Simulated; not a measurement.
# Ge8Ca4Be8, a composed functional: a self-consistent calculation at fixed positions

Program: an electronic-structure code (development build), plane waves with its own PAW datasets. The cell is a crystal's, with a point defect. It was generated, and needn't be a real material.

## Input

Lengths are in Å, energies in eV and positions fractional. Keys for the starting density, mixing and convergence are left out.

```yaml
crystal:
  lattice:
    - [8.039462, 0.049352, -0.065608]
    - [0.024676, 3.948381, 0.01254]
    - [3.938782, 0.055621, 9.683579]
  atoms:
    - { symbol: Ge, position: [0.426763, 0.285778, 0.39031] }
    - { symbol: Ge, position: [0.936381, 0.183447, 0.378254] }
    - { symbol: Ge, position: [0.063006, 0.751381, 0.618077] }
    - { symbol: Ge, position: [0.573778, 0.754712, 0.63885] }
    - { symbol: Ca, position: [0.267339, 0.265226, 0.734318] }
    - { symbol: Ca, position: [0.756107, 0.231134, 0.767582] }
    - { symbol: Ca, position: [0.281986, 0.74996, 0.23328] }
    - { symbol: Ca, position: [0.779253, 0.778511, 0.220631] }
    - { symbol: Be, position: [0.038909, 0.224655, 0.1147] }
    - { symbol: Be, position: [0.625187, 0.150118, 0.086111] }
    - { symbol: Be, position: [0.452063, 0.717882, 0.890272] }
    - { symbol: Be, position: [0.9287, 0.740285, 0.907149] }
    - { symbol: Ge, position: [0.367995, 0.204204, 0.000335] }
    - { symbol: Ge, position: [0.938165, 0.24084, 0.992068] }
    - { symbol: Be, position: [0.111941, 0.776531, 0.979991] }
    - { symbol: Ge, position: [0.615817, 0.748387, 0.996442] }
    - { symbol: Be, position: [0.123788, 0.211489, 0.506097] }
    - { symbol: Be, position: [0.657837, 0.197493, 0.485397] }
    - { symbol: Ge, position: [0.350262, 0.75352, 0.533092] }
    - { symbol: Be, position: [0.86482, 0.775611, 0.51555] }
kpoints:
  mp_grid: { grid: [3, 5, 2], shift: [0.5, 0.0, 0.5] }
magnetization:
  spin_polarized: false
scf:
  occupations: { method: fermi_dirac }
  lower_state_search: "off"
hamiltonian:
  pseudopotentials: { kind: paw }
  xc: { exchange: pbe, correlation: lyp }
basis:
  ecutwfc: 420
```

## Result

- Free energy: -42366.7636 eV per cell, -2118.3382 eV per atom (its zero depends on the PAW datasets)
- Energy extrapolated to zero smearing: -42366.6849 eV per cell
- Valence electrons: 168
- k-points at the start of the run: 15
- Spin: not polarised

Electrons near each atom are the smooth valence density's integral over a sphere (radii in Å: Ge 1.40, Ca 1.40, Be 1.31). The spheres may overlap, only waves up to 11 Å⁻¹ are summed, and the values aren't ionic charges.

| Atom | Electrons |
|---|---|
| Ge 1 | 13.28 |
| Ge 2 | 13.29 |
| Ge 3 | 13.55 |
| Ge 4 | 13.30 |
| Ca 5 | 8.62 |
| Ca 6 | 8.60 |
| Ca 7 | 8.54 |
| Ca 8 | 8.61 |
| Be 9 | 2.68 |
| Be 10 | 2.37 |
| Be 11 | 2.36 |
| Be 12 | 2.29 |
| Ge 13 | 13.17 |
| Ge 14 | 13.70 |
| Be 15 | 2.08 |
| Ge 16 | 13.61 |
| Be 17 | 2.17 |
| Be 18 | 2.06 |
| Ge 19 | 13.61 |
| Be 20 | 2.17 |

Long-wave Fourier components of the smooth valence density, as its integral over the cell times exp(-iG·r), in electrons:

| h k l | d, Å | Re | Im |
|---|---|---|---|
| 0 0 1 | 9.715 | -6.42 | 5.66 |
| 1 0 0 | 7.471 | -11.1 | -4.94 |
| 1 0 1 | 7.385 | 1.18 | 12.3 |
| 1 0 -1 | 5.085 | -0.42 | 18.2 |
| 1 0 2 | 5.003 | -13.6 | -3.23 |
| 0 0 2 | 4.858 | 25.2 | -7.08 |
| 2 0 1 | 4.019 | 14.0 | -3.18 |
| 0 1 0 | 3.948 | 9.27 | 1.88 |
| 2 0 0 | 3.736 | 9.80 | 23.0 |
| 2 0 2 | 3.692 | 1.57 | 17.2 |
| 0 1 1 | 3.666 | -5.70 | -19.3 |
| 0 1 -1 | 3.649 | 9.76 | -13.9 |
| 1 0 -2 | 3.522 | -3.50 | -8.33 |
| 1 1 0 | 3.504 | 1.60 | -11.8 |

This state isn't known to be the ground state.
